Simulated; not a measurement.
# Cl4Cs2Mn, a composed functional: a self-consistent calculation at fixed positions

Program: an electronic-structure code (development build), plane waves with its own PAW datasets. The cell is a known structure type with other elements put in, at an estimated volume. It was generated, and needn't be a real material.

## Input

Lengths are in Å, energies in eV and positions fractional. Keys for the starting density, mixing and convergence are left out.

```yaml
crystal:
  lattice:
    - [0.0, 4.994648, 0.0]
    - [4.994648, 0.0, 0.0]
    - [2.497324, 2.497324, -7.981547]
  atoms:
    - { symbol: Cl, position: [0.1546, 0.1546, 0.6908] }
    - { symbol: Cl, position: [0.8454, 0.8454, 0.3092] }
    - { symbol: Cs, position: [0.3551, 0.3551, 0.2898] }
    - { symbol: Cs, position: [0.6449, 0.6449, 0.7102] }
    - { symbol: Cl, position: [0.5, 0.0, 0.0] }
    - { symbol: Cl, position: [0.0, 0.5, 0.0] }
    - { symbol: Mn, position: [0.0, 0.0, 0.0] }
kpoints:
  mp_grid: { grid: [2, 2, 1], shift: [0, 0, 0] }
magnetization:
  spin_polarized: false
scf:
  occupations: { method: fermi_dirac }
hamiltonian:
  pseudopotentials: { kind: paw }
  xc:
    exchange: pbe
    correlation: pbe
    exx: [{ coeff: 0.208, omega: 0.917 }, { coeff: 0.048 }]
basis:
  ecutwfc: 420
```

## Result

The hybrid ran on the mesh above. Its free energy and density were then corrected to a 4×4×3 mesh, by adding the change that a PBE run showed between the two meshes.

- Free energy: -19574.6488 eV per cell, -2796.3784 eV per atom (its zero depends on the PAW datasets)
- Valence electrons: 61
- k-points at the start of the run: 3
- Spin: not polarised

Electrons near each atom are the smooth valence density's integral over a sphere (radii in Å: Cl 1.28, Cs 1.40, Mn 1.40). The spheres may overlap, only waves up to 11 Å⁻¹ are summed, and the values aren't ionic charges.

| Atom | Electrons |
|---|---|
| Cl 1 | 6.24 |
| Cl 2 | 6.24 |
| Cs 3 | 6.71 |
| Cs 4 | 6.71 |
| Cl 5 | 6.26 |
| Cl 6 | 6.26 |
| Mn 7 | 14.10 |

Long-wave Fourier components of the smooth valence density, as its integral over the cell times exp(-iG·r), in electrons:

| h k l | d, Å | Re | Im |
|---|---|---|---|
| 0 0 1 | 7.981 | 18.5 | 0.00 |
| 0 1 0 | 4.767 | 11.8 | 0.00 |
| 0 1 1 | 4.767 | 11.8 | 0.00 |
| 1 0 0 | 4.767 | 11.8 | 0.00 |
| 1 0 1 | 4.767 | 11.8 | 0.00 |
| 0 0 2 | 3.991 | 5.99 | 0.00 |
| 0 1 2 | 3.642 | 10.3 | 0.00 |
| 0 1 -1 | 3.642 | 10.3 | 0.00 |
| 1 0 2 | 3.642 | 10.3 | 0.00 |
| 1 0 -1 | 3.642 | 10.3 | 0.00 |
| 1 1 1 | 3.532 | 19.2 | 0.00 |
| 1 -1 0 | 3.532 | 19.3 | 0.00 |
| 1 1 0 | 3.230 | -1.62 | 0.00 |
| 1 1 2 | 3.230 | -1.62 | 0.00 |

A later search on this cell and these settings reached a state 12 meV per atom lower, so the state above isn't the ground state.
